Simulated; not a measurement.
# Ti2Pb2O6, r2SCAN +U: a self-consistent calculation at fixed positions

Program: an electronic-structure code (development build), plane waves with its own PAW datasets. The cell matches entry 1525905 of the Crystallography Open Database, at 1.010 times its volume per atom.

## Input

Lengths are in Å, energies in eV and positions fractional. Keys for the starting density, mixing and convergence are left out.

```yaml
crystal:
  lattice:
    - [3.91360002, 0.0, 4.16515591]
    - [0.0, 3.91360002, 0.0]
    - [3.91360002, 0.0, -4.16515591]
  atoms:
    - { symbol: Ti, position: [0.01685, 0.0, 0.98315] }
    - { symbol: Ti, position: [0.51685, 0.0, 0.48315] }
    - { symbol: Pb, position: [0.0, 0.5, 0.5] }
    - { symbol: Pb, position: [0.5, 0.5, 0.0] }
    - { symbol: O, position: [0.3044, 0.0, 0.6956] }
    - { symbol: O, position: [0.8044, 0.0, 0.1956] }
    - { symbol: O, position: [0.30615, 0.0, 0.19385] }
    - { symbol: O, position: [0.80615, 0.0, 0.69385] }
    - { symbol: O, position: [0.05615, 0.5, 0.94385] }
    - { symbol: O, position: [0.55615, 0.5, 0.44385] }
kpoints:
  mp_grid: { grid: [3, 5, 3], shift: [0.5, 0.0, 0.5] }
magnetization:
  spin_polarized: true
scf:
  occupations: { method: methfessel_paxton, width: 0.0123 }
hamiltonian:
  pseudopotentials: { kind: paw }
  xc: r2scan
  hubbard:
    projectors: all-electron-ortho-atomic
    sites: [{ species: Ti, l: d, u_eff: 2.15 }]
basis:
  ecutwfc: 500
```

## Result

- Free energy: -32268.1197 eV per cell, -3226.8120 eV per atom (its zero depends on the PAW datasets)
- Energy extrapolated to zero smearing: -32268.1197 eV per cell
- Valence electrons: 88
- k-points at the start of the run: 12
- Spin: collinear, with every site's spin moment under 0.01 μB

Electrons near each atom are the smooth valence density's integral over a sphere (radii in Å: Ti 1.40, Pb 1.40, O 0.95). The spheres may overlap, only waves up to 11 Å⁻¹ are summed, and the values aren't ionic charges.

| Atom | Electrons |
|---|---|
| Ti 1 | 11.90 |
| Ti 2 | 11.90 |
| Pb 3 | 11.82 |
| Pb 4 | 11.82 |
| O 5 | 5.74 |
| O 6 | 5.74 |
| O 7 | 5.75 |
| O 8 | 5.75 |
| O 9 | 5.75 |
| O 10 | 5.75 |

Long-wave Fourier components of the smooth valence density, as its integral over the cell times exp(-iG·r), in electrons:

| h k l | d, Å | Re | Im |
|---|---|---|---|
| 1 0 -1 | 4.165 | 5.64 | -10.5 |
| 0 1 0 | 3.914 | 8.59 | 0.00 |
| 1 0 1 | 3.914 | 8.59 | 0.00 |
| 0 0 2 | 2.852 | 20.7 | -2.65 |
| 1 1 -1 | 2.852 | 20.7 | 2.65 |
| 1 -1 -1 | 2.852 | 20.7 | 2.65 |
| 2 0 0 | 2.852 | 20.7 | 2.65 |
| 1 1 1 | 2.767 | 18.4 | 0.00 |
| 1 -1 1 | 2.767 | 18.4 | 0.00 |
| 0 1 2 | 2.305 | -16.6 | -11.8 |
| 0 1 -2 | 2.305 | -16.6 | 11.8 |
| 2 1 0 | 2.305 | -16.6 | 11.8 |
| 2 -1 0 | 2.305 | -16.6 | 11.8 |
| 2 0 -2 | 2.083 | 21.6 | -23.3 |

This state isn't known to be the ground state.
